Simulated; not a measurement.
# Co2Cl2, HSE06: a self-consistent calculation at fixed positions

Program: an electronic-structure code (development build), plane waves with its own PAW datasets. The cell is a known structure type with other elements put in, at an estimated volume. It was generated, and needn't be a real material.

## Input

Lengths are in Å, energies in eV and positions fractional. Keys for the starting density, mixing and convergence are left out.

```yaml
crystal:
  lattice:
    - [3.80570862, 0.0, 0.0]
    - [-1.90285431, 3.29584204, 0.0]
    - [0.0, 0.0, 6.23503428]
  atoms:
    - { symbol: Co, position: [0.33333, 0.66667, 0.0], spin: 3.0 }
    - { symbol: Co, position: [0.66666, 0.33333, 0.5], spin: 3.0 }
    - { symbol: Cl, position: [0.33333, 0.66667, 0.375] }
    - { symbol: Cl, position: [0.66666, 0.33333, 0.875] }
kpoints:
  mp_grid: { grid: [3, 3, 2], shift: [0, 0, 0] }
magnetization:
  spin_polarized: true
scf:
  occupations: { method: fermi_dirac }
hamiltonian:
  pseudopotentials: { kind: paw }
  xc: hse06
basis:
  ecutwfc: 420
```

## Result

The hybrid ran on the mesh above. Its free energy and density were then corrected to a 6×6×3 mesh, by adding the change that a PBE run showed between the two meshes.

- Free energy: -12410.7145 eV per cell, -3102.6786 eV per atom (its zero depends on the PAW datasets)
- Valence electrons: 48
- Spin: collinear
- Total spin moment of the cell: about 3.9 μB

Electrons near each atom are the smooth valence density's integral over a sphere (radii in Å: Co 1.39, Cl 1.28). The spheres may overlap, only waves up to 11 Å⁻¹ are summed, and the values aren't ionic charges. The spin moments are the program's own, from other spheres that don't overlap.

| Atom | Electrons | Spin moment, μB |
|---|---|---|
| Co 1 | 16.48 | 1.86 |
| Co 2 | 16.48 | 1.86 |
| Cl 3 | 6.40 | 0.03 |
| Cl 4 | 6.40 | 0.03 |

Long-wave Fourier components of the smooth valence density, as its integral over the cell times exp(-iG·r), in electrons:

| h k l | d, Å | Re | Im |
|---|---|---|---|
| 0 1 0 | 3.296 | -17.2 | -0.06 |
| 1 0 0 | 3.296 | -17.2 | -0.06 |
| 1 -1 0 | 3.296 | -17.1 | 0.00 |
| 0 0 2 | 3.118 | 25.8 | 7.36 |
| 1 0 1 | 2.914 | -4.07 | -17.5 |
| 1 0 -1 | 2.914 | 4.18 | -17.5 |
| 0 1 1 | 2.914 | 4.07 | 17.5 |
| 0 1 -1 | 2.914 | -4.18 | 17.5 |
| 1 -1 1 | 2.914 | 4.14 | 17.5 |
| 1 -1 -1 | 2.914 | -4.14 | 17.5 |
| 0 1 2 | 2.265 | -10.8 | -2.02 |
| 0 1 -2 | 2.265 | -10.7 | 1.95 |
| 1 0 2 | 2.265 | -10.8 | -2.02 |
| 1 0 -2 | 2.265 | -10.7 | 1.95 |

This state isn't known to be the ground state.
